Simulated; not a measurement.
# Rb2Te2Mg2, BLYP: a self-consistent calculation at fixed positions

Program: an electronic-structure code (development build), plane waves with its own PAW datasets. The cell is a known structure type with other elements put in, at an estimated volume. It was generated, and needn't be a real material.

## Input

Lengths are in Å, energies in eV and positions fractional. Keys for the starting density, mixing and convergence are left out.

```yaml
crystal:
  lattice:
    - [4.629986, 0.0, 0.0]
    - [-2.314993, 4.009687, 0.0]
    - [0.0, 0.0, 10.262809]
  atoms:
    - { symbol: Rb, position: [0.0, 0.0, 0.0] }
    - { symbol: Rb, position: [0.0, 0.0, 0.5] }
    - { symbol: Te, position: [0.3333, 0.6667, 0.75] }
    - { symbol: Te, position: [0.6666, 0.3333, 0.25] }
    - { symbol: Mg, position: [0.3333, 0.6667, 0.25] }
    - { symbol: Mg, position: [0.6666, 0.3333, 0.75] }
kpoints:
  mp_grid: { grid: [5, 5, 2], shift: [0.0, 0.0, 0.0] }
magnetization:
  spin_polarized: false
scf:
  occupations: { method: fermi_dirac }
  lower_state_search: "off"
hamiltonian:
  pseudopotentials: { kind: paw }
  xc: blyp
basis:
  ecutwfc: 420
```

## Result

- Free energy: -24409.6068 eV per cell, -4068.2678 eV per atom (its zero depends on the PAW datasets)
- Energy extrapolated to zero smearing: -24409.5257 eV per cell
- Valence electrons: 70
- k-points at the start of the run: 18
- Spin: not polarised

Electrons near each atom are the smooth valence density's integral over a sphere (radii in Å: Rb 1.40, Te 1.40, Mg 1.40). The spheres may overlap, only waves up to 11 Å⁻¹ are summed, and the values aren't ionic charges.

| Atom | Electrons |
|---|---|
| Rb 1 | 7.51 |
| Rb 2 | 7.51 |
| Te 3 | 14.32 |
| Te 4 | 14.32 |
| Mg 5 | 9.08 |
| Mg 6 | 9.08 |

Long-wave Fourier components of the smooth valence density, as its integral over the cell times exp(-iG·r), in electrons:

| h k l | d, Å | Re | Im |
|---|---|---|---|
| 0 0 2 | 5.131 | -30.2 | 0.00 |
| 0 1 0 | 4.010 | -8.45 | 0.00 |
| 1 0 0 | 4.010 | -8.47 | -0.01 |
| 1 -1 0 | 4.010 | -8.47 | -0.01 |
| 0 1 1 | 3.735 | -5.97 | 0.00 |
| 0 1 -1 | 3.735 | 5.97 | 0.00 |
| 1 0 1 | 3.735 | 5.97 | 0.00 |
| 1 0 -1 | 3.735 | -5.97 | 0.00 |
| 1 -1 1 | 3.735 | -5.97 | 0.00 |
| 1 -1 -1 | 3.735 | 5.97 | 0.00 |
| 0 1 2 | 3.159 | 26.0 | 0.00 |
| 0 1 -2 | 3.159 | 26.0 | 0.00 |
| 1 0 2 | 3.159 | 26.0 | 0.01 |
| 1 0 -2 | 3.159 | 26.0 | 0.01 |

This state isn't known to be the ground state.
